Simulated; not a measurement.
# Na2KAlF6, PBE: a self-consistent calculation at fixed positions

Program: an electronic-structure code (development build), plane waves with its own PAW datasets. The cell is a known structure type with other elements put in, at an estimated volume. It was generated, and needn't be a real material.

## Input

Lengths are in Å, energies in eV and positions fractional. Keys for the starting density, mixing and convergence are left out.

```yaml
crystal:
  lattice:
    - [0.0, 3.936806, 3.936806]
    - [3.936806, 0.0, 3.936806]
    - [3.936806, 3.936806, 0.0]
  atoms:
    - { symbol: Na, position: [0.25, 0.25, 0.25] }
    - { symbol: Na, position: [0.75, 0.75, 0.75] }
    - { symbol: K, position: [0.5, 0.5, 0.5] }
    - { symbol: Al, position: [0.0, 0.0, 0.0] }
    - { symbol: F, position: [0.7775, 0.2225, 0.2225] }
    - { symbol: F, position: [0.2225, 0.7775, 0.2225] }
    - { symbol: F, position: [0.2225, 0.7775, 0.7775] }
    - { symbol: F, position: [0.7775, 0.2225, 0.7775] }
    - { symbol: F, position: [0.2225, 0.2225, 0.7775] }
    - { symbol: F, position: [0.7775, 0.7775, 0.2225] }
kpoints:
  mp_grid: { grid: [4, 4, 4], shift: [0.0, 0.0, 0.0] }
magnetization:
  spin_polarized: false
scf:
  occupations: { method: fermi_dirac, width: 0.1163 }
  lower_state_search: "off"
hamiltonian:
  pseudopotentials: { kind: paw }
  xc: pbe
basis:
  ecutwfc: 420
```

## Result

- Free energy: -9909.8283 eV per cell, -990.9828 eV per atom (its zero depends on the PAW datasets)
- Energy extrapolated to zero smearing: -9909.8283 eV per cell
- Valence electrons: 72
- k-points at the start of the run: 8
- Spin: not polarised

Electrons near each atom are the smooth valence density's integral over a sphere (radii in Å: Na 1.40, K 1.40, Al 1.40, F 0.96). The spheres may overlap, only waves up to 11 Å⁻¹ are summed, and the values aren't ionic charges.

| Atom | Electrons |
|---|---|
| Na 1 | 8.12 |
| Na 2 | 8.12 |
| K 3 | 8.43 |
| Al 4 | 5.88 |
| F 5 | 6.81 |
| F 6 | 6.81 |
| F 7 | 6.81 |
| F 8 | 6.81 |
| F 9 | 6.81 |
| F 10 | 6.81 |

Long-wave Fourier components of the smooth valence density, as its integral over the cell times exp(-iG·r), in electrons:

| h k l | d, Å | Re | Im |
|---|---|---|---|
| 0 0 1 | 4.546 | 1.08 | 0.00 |
| 0 1 0 | 4.546 | 1.08 | 0.00 |
| 1 0 0 | 4.546 | 1.08 | 0.00 |
| 1 1 1 | 4.546 | 1.08 | 0.00 |
| 0 1 1 | 3.937 | 5.87 | 0.00 |
| 1 0 1 | 3.937 | 5.87 | 0.00 |
| 1 1 0 | 3.937 | 5.87 | 0.00 |
| 0 1 -1 | 2.784 | 8.58 | 0.00 |
| 1 0 -1 | 2.784 | 8.58 | 0.00 |
| 1 1 2 | 2.784 | 8.58 | 0.00 |
| 1 2 1 | 2.784 | 8.58 | 0.00 |
| 1 -1 0 | 2.784 | 8.58 | 0.00 |
| 2 1 1 | 2.784 | 8.58 | 0.00 |
| 0 1 2 | 2.374 | -5.30 | 0.00 |

This state isn't known to be the ground state.
